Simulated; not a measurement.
# Sr2Mo4Tl8, r2SCAN: a self-consistent calculation at fixed positions

Program: an electronic-structure code (development build), plane waves with its own PAW datasets. The cell is a known structure type with other elements put in, at an estimated volume. It was generated, and needn't be a real material.

## Input

Lengths are in Å, energies in eV and positions fractional. Keys for the starting density, mixing and convergence are left out.

```yaml
crystal:
  lattice:
    - [-5.926031, 0.0, 0.0]
    - [2.963016, 0.0, 10.817164]
    - [2.963016, 5.454829, 0.0]
  atoms:
    - { symbol: Sr, position: [0.625, 0.25, 0.25] }
    - { symbol: Sr, position: [0.375, 0.75, 0.75] }
    - { symbol: Mo, position: [0.00541, 0.01082, 0.25] }
    - { symbol: Mo, position: [0.24459, 0.48918, 0.25] }
    - { symbol: Mo, position: [0.99459, 0.98918, 0.75] }
    - { symbol: Mo, position: [0.75541, 0.51082, 0.75] }
    - { symbol: Tl, position: [0.32329, 0.13734, 0.63626] }
    - { symbol: Tl, position: [0.81405, 0.13734, 0.86374] }
    - { symbol: Tl, position: [0.04969, 0.36266, 0.86374] }
    - { symbol: Tl, position: [0.31297, 0.36266, 0.63626] }
    - { symbol: Tl, position: [0.67671, 0.86266, 0.36374] }
    - { symbol: Tl, position: [0.18595, 0.86266, 0.13626] }
    - { symbol: Tl, position: [0.95031, 0.63734, 0.13626] }
    - { symbol: Tl, position: [0.68703, 0.63734, 0.36374] }
kpoints:
  mp_grid: { grid: [4, 2, 4], shift: [0.0, 0.0, 0.5] }
magnetization:
  spin_polarized: false
scf:
  occupations: { method: methfessel_paxton, width: 0.0894 }
  lower_state_search: "off"
hamiltonian:
  pseudopotentials: { kind: paw }
  xc: r2scan
basis:
  ecutwfc: 500
```

## Result

- Free energy: -118628.3023 eV per cell, -8473.4502 eV per atom (its zero depends on the PAW datasets)
- Energy extrapolated to zero smearing: -118628.3004 eV per cell
- Valence electrons: 180
- k-points at the start of the run: 12
- Spin: not polarised

Electrons near each atom are the smooth valence density's integral over a sphere (radii in Å: Sr 1.40, Mo 1.40, Tl 1.40). The spheres may overlap, only waves up to 11 Å⁻¹ are summed, and the values aren't ionic charges.

| Atom | Electrons |
|---|---|
| Sr 1 | 7.97 |
| Sr 2 | 7.97 |
| Mo 3 | 12.82 |
| Mo 4 | 12.82 |
| Mo 5 | 12.82 |
| Mo 6 | 12.82 |
| Tl 7 | 11.81 |
| Tl 8 | 11.81 |
| Tl 9 | 11.81 |
| Tl 10 | 11.81 |
| Tl 11 | 11.81 |
| Tl 12 | 11.81 |
| Tl 13 | 11.81 |
| Tl 14 | 11.81 |

Long-wave Fourier components of the smooth valence density, as its integral over the cell times exp(-iG·r), in electrons:

| h k l | d, Å | Re | Im |
|---|---|---|---|
| 0 2 0 | 5.409 | 18.0 | 0.00 |
| 1 -1 -1 | 5.063 | -23.5 | 0.00 |
| 1 0 -1 | 5.063 | 23.5 | 0.00 |
| 1 0 0 | 5.063 | 23.5 | 0.00 |
| 1 -1 0 | 5.063 | 23.5 | 0.00 |
| 0 1 -1 | 4.871 | -28.8 | 0.00 |
| 0 1 1 | 4.871 | 28.8 | 0.00 |
| 1 1 -1 | 4.222 | -2.88 | 0.00 |
| 1 -2 -1 | 4.222 | 2.89 | 0.00 |
| 1 1 0 | 4.222 | 2.88 | 0.00 |
| 1 -2 0 | 4.222 | 2.89 | 0.00 |
| 1 -3 -1 | 3.328 | -44.7 | 0.00 |
| 1 2 0 | 3.328 | 44.7 | 0.00 |
| 1 2 -1 | 3.328 | 44.7 | 0.00 |

This state isn't known to be the ground state.
